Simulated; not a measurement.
# C2Hg4O4, BLYP: a self-consistent calculation at fixed positions

Program: an electronic-structure code (development build), plane waves with its own PAW datasets. The cell is a known structure type with other elements put in, at an estimated volume. It was generated, and needn't be a real material.

## Input

Lengths are in Å, energies in eV and positions fractional. Keys for the starting density, mixing and convergence are left out.

```yaml
crystal:
  lattice:
    - [0.0, 5.638163, 0.0]
    - [5.638163, 0.0, 0.0]
    - [2.819082, 2.819082, -4.958273]
  atoms:
    - { symbol: C, position: [0.875, 0.125, 0.75] }
    - { symbol: C, position: [0.125, 0.875, 0.25] }
    - { symbol: Hg, position: [0.5, 0.5, 0.0] }
    - { symbol: Hg, position: [0.5, 0.0, 0.5] }
    - { symbol: Hg, position: [0.0, 0.5, 0.0] }
    - { symbol: Hg, position: [0.5, 0.5, 0.5] }
    - { symbol: O, position: [0.385, 0.135, 0.73] }
    - { symbol: O, position: [0.135, 0.385, 0.23] }
    - { symbol: O, position: [0.615, 0.865, 0.27] }
    - { symbol: O, position: [0.865, 0.615, 0.77] }
kpoints:
  mp_grid: { grid: [4, 4, 4], shift: [0.0, 0.0, 0.5] }
magnetization:
  spin_polarized: false
scf:
  occupations: { method: fermi_dirac }
  lower_state_search: "off"
hamiltonian:
  pseudopotentials: { kind: paw }
  xc: blyp
basis:
  ecutwfc: 420
```

## Result

- Free energy: -58114.1518 eV per cell, -5811.4152 eV per atom (its zero depends on the PAW datasets)
- Energy extrapolated to zero smearing: -58113.9905 eV per cell
- Valence electrons: 112
- k-points at the start of the run: 11
- Spin: not polarised

Electrons near each atom are the smooth valence density's integral over a sphere (radii in Å: C 1.06, Hg 1.40, O 0.95). The spheres may overlap, only waves up to 11 Å⁻¹ are summed, and the values aren't ionic charges.

| Atom | Electrons |
|---|---|
| C 1 | 2.93 |
| C 2 | 2.93 |
| Hg 3 | 19.48 |
| Hg 4 | 19.48 |
| Hg 5 | 19.48 |
| Hg 6 | 19.48 |
| O 7 | 5.88 |
| O 8 | 5.88 |
| O 9 | 5.88 |
| O 10 | 5.88 |

Long-wave Fourier components of the smooth valence density, as its integral over the cell times exp(-iG·r), in electrons:

| h k l | d, Å | Re | Im |
|---|---|---|---|
| 0 1 0 | 4.901 | -29.1 | 0.00 |
| 0 1 1 | 4.901 | -29.1 | 0.00 |
| 1 0 0 | 4.901 | -29.1 | 0.00 |
| 1 0 1 | 4.901 | 29.1 | 0.00 |
| 1 1 0 | 3.107 | -13.5 | 0.00 |
| 1 1 2 | 3.107 | 13.5 | 0.00 |
| 1 -1 1 | 3.107 | 13.5 | 0.00 |
| 1 -1 -1 | 3.107 | -13.5 | 0.00 |
| 0 1 -1 | 2.852 | -28.8 | 0.00 |
| 1 0 -1 | 2.852 | 28.8 | 0.00 |
| 0 1 2 | 2.852 | -28.8 | 0.00 |
| 1 0 2 | 2.852 | -28.8 | 0.00 |
| 0 2 1 | 2.819 | 20.8 | 0.00 |
| 2 0 1 | 2.819 | -20.8 | 0.00 |

This state isn't known to be the ground state.
